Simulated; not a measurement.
# Sn2Pd4Li2, r2SCAN: a self-consistent calculation at fixed positions

Program: an electronic-structure code (development build), plane waves with its own PAW datasets. The cell is a crystal's, with a point defect. It was generated, and needn't be a real material.

## Input

Lengths are in Å, energies in eV and positions fractional. Keys for the starting density, mixing and convergence are left out.

```yaml
crystal:
  lattice:
    - [-3.069587, -0.033098, 3.007341]
    - [3.116061, -0.014541, 3.053816]
    - [0.018557, 6.036054, -0.047639]
  atoms:
    - { symbol: Sn, position: [0.000317, 0.981528, 0.997435] }
    - { symbol: Pd, position: [0.522496, 0.493929, 0.4891] }
    - { symbol: Li, position: [0.997005, 0.007623, 0.490755] }
    - { symbol: Li, position: [0.514057, 0.520432, 0.994846] }
    - { symbol: Pd, position: [0.013064, 0.51536, 0.259377] }
    - { symbol: Pd, position: [0.494806, 0.995402, 0.756836] }
    - { symbol: Pd, position: [0.02708, 0.478336, 0.75023] }
    - { symbol: Sn, position: [0.532636, 0.01812, 0.245103] }
kpoints:
  mp_grid: { grid: [4, 4, 3], shift: [0.0, 0.0, 0.0] }
magnetization:
  spin_polarized: false
scf:
  occupations: { method: gaussian, width: 0.2853 }
  lower_state_search: "off"
hamiltonian:
  pseudopotentials: { kind: paw }
  xc: r2scan
basis:
  ecutwfc: 500
```

## Result

- Free energy: -40432.0691 eV per cell, -5054.0086 eV per atom (its zero depends on the PAW datasets)
- Energy extrapolated to zero smearing: -40431.9956 eV per cell
- Valence electrons: 106
- k-points at the start of the run: 26
- Spin: not polarised

Electrons near each atom are the smooth valence density's integral over a sphere (radii in Å: Sn 1.40, Pd 1.40, Li 1.40). The spheres may overlap, only waves up to 11 Å⁻¹ are summed, and the values aren't ionic charges.

| Atom | Electrons |
|---|---|
| Sn 1 | 12.72 |
| Pd 2 | 17.61 |
| Li 3 | 3.22 |
| Li 4 | 3.24 |
| Pd 5 | 17.58 |
| Pd 6 | 17.50 |
| Pd 7 | 17.46 |
| Sn 8 | 12.63 |

Long-wave Fourier components of the smooth valence density, as the integral over the cell of the density times exp(-iG·r), in electrons:

| h k l | d, Å | Re | Im |
|---|---|---|---|
| 0 0 1 | 6.035 | -3.97 | 3.20 |
| 0 1 0 | 4.362 | -8.09 | -0.50 |
| 1 0 0 | 4.296 | 0.13 | 0.28 |
| 0 1 -1 | 3.547 | 18.2 | -2.94 |
| 1 0 -1 | 3.526 | 12.9 | 1.67 |
| 0 1 1 | 3.524 | 21.2 | 6.64 |
| 1 0 1 | 3.474 | 19.9 | -4.87 |
| 1 -1 0 | 3.092 | -19.8 | 1.23 |
| 1 1 0 | 3.030 | -19.3 | 3.63 |
| 0 0 2 | 3.018 | -19.7 | 4.24 |
| 1 -1 -1 | 2.759 | -0.45 | 4.60 |
| 1 -1 1 | 2.745 | -6.12 | -2.46 |
| 1 1 -1 | 2.725 | -7.91 | 6.05 |
| 1 1 1 | 2.691 | 1.04 | -2.92 |

This state isn't known to be the ground state.
